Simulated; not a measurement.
# Tm2Ni2Ga4, r2SCAN: a self-consistent calculation at fixed positions

Program: an electronic-structure code (development build), plane waves with its own PAW datasets. The cell is a known structure type with other elements put in, then strained and with its atoms displaced. It was generated, and needn't be a real material.

## Input

Lengths are in Å, energies in eV and positions fractional. Keys for the starting density, mixing and convergence are left out.

```yaml
crystal:
  lattice:
    - [4.058305, -0.00101, 0.026611]
    - [2.031267, -8.224417, -0.05301]
    - [-0.02654, -0.031602, -4.061954]
  atoms:
    - { symbol: Tm, position: [0.102862, 0.789118, 0.760949] }
    - { symbol: Tm, position: [0.898216, 0.205772, 0.253797] }
    - { symbol: Ni, position: [0.330165, 0.353621, 0.75317] }
    - { symbol: Ni, position: [0.679476, 0.644752, 0.235836] }
    - { symbol: Ga, position: [0.451633, 0.077222, 0.765943] }
    - { symbol: Ga, position: [0.546435, 0.925284, 0.264892] }
    - { symbol: Ga, position: [0.760141, 0.502342, 0.743487] }
    - { symbol: Ga, position: [0.261879, 0.497942, 0.227814] }
kpoints:
  mp_grid: { grid: [5, 3, 5], shift: [0.5, 0.5, 0.5] }
magnetization:
  spin_polarized: false
scf:
  occupations: { method: fermi_dirac }
  lower_state_search: standard
hamiltonian:
  pseudopotentials: { kind: paw }
  xc: r2scan
basis:
  ecutwfc: 500
```

## Result

- Free energy: -52700.0899 eV per cell, -6587.5112 eV per atom (its zero depends on the PAW datasets)
- Energy extrapolated to zero smearing: -52699.7368 eV per cell
- Valence electrons: 134
- k-points at the start of the run: 38
- Spin: not polarised

Electrons near each atom are the smooth valence density's integral over a sphere (radii in Å: Tm 1.40, Ni 1.38, Ga 1.40). The spheres may overlap, only waves up to 11 Å⁻¹ are summed, and the values aren't ionic charges.

| Atom | Electrons |
|---|---|
| Tm 1 | 20.85 |
| Tm 2 | 20.86 |
| Ni 3 | 18.00 |
| Ni 4 | 17.98 |
| Ga 5 | 12.40 |
| Ga 6 | 12.37 |
| Ga 7 | 12.33 |
| Ga 8 | 12.36 |

Long-wave Fourier components of the smooth valence density, as its integral over the cell times exp(-iG·r), in electrons:

| h k l | d, Å | Re | Im |
|---|---|---|---|
| 0 1 0 | 8.223 | -12.6 | -0.08 |
| 0 2 0 | 4.112 | -6.43 | -1.34 |
| 0 0 1 | 4.061 | 3.60 | 0.11 |
| 1 1 0 | 3.941 | -5.31 | 0.74 |
| 1 0 0 | 3.939 | -5.04 | 0.21 |
| 0 1 1 | 3.664 | -2.92 | 0.81 |
| 0 1 -1 | 3.619 | -0.61 | 2.07 |
| 1 2 0 | 3.263 | 0.11 | -0.81 |
| 1 -1 0 | 3.261 | 2.42 | -0.97 |
| 0 2 1 | 2.913 | -26.5 | -2.49 |
| 0 2 -1 | 2.867 | 26.0 | -0.68 |
| 1 0 -1 | 2.851 | -29.8 | -2.55 |
| 1 1 -1 | 2.841 | 28.3 | 2.88 |
| 1 1 1 | 2.816 | -28.3 | 1.05 |

This state isn't known to be the ground state.
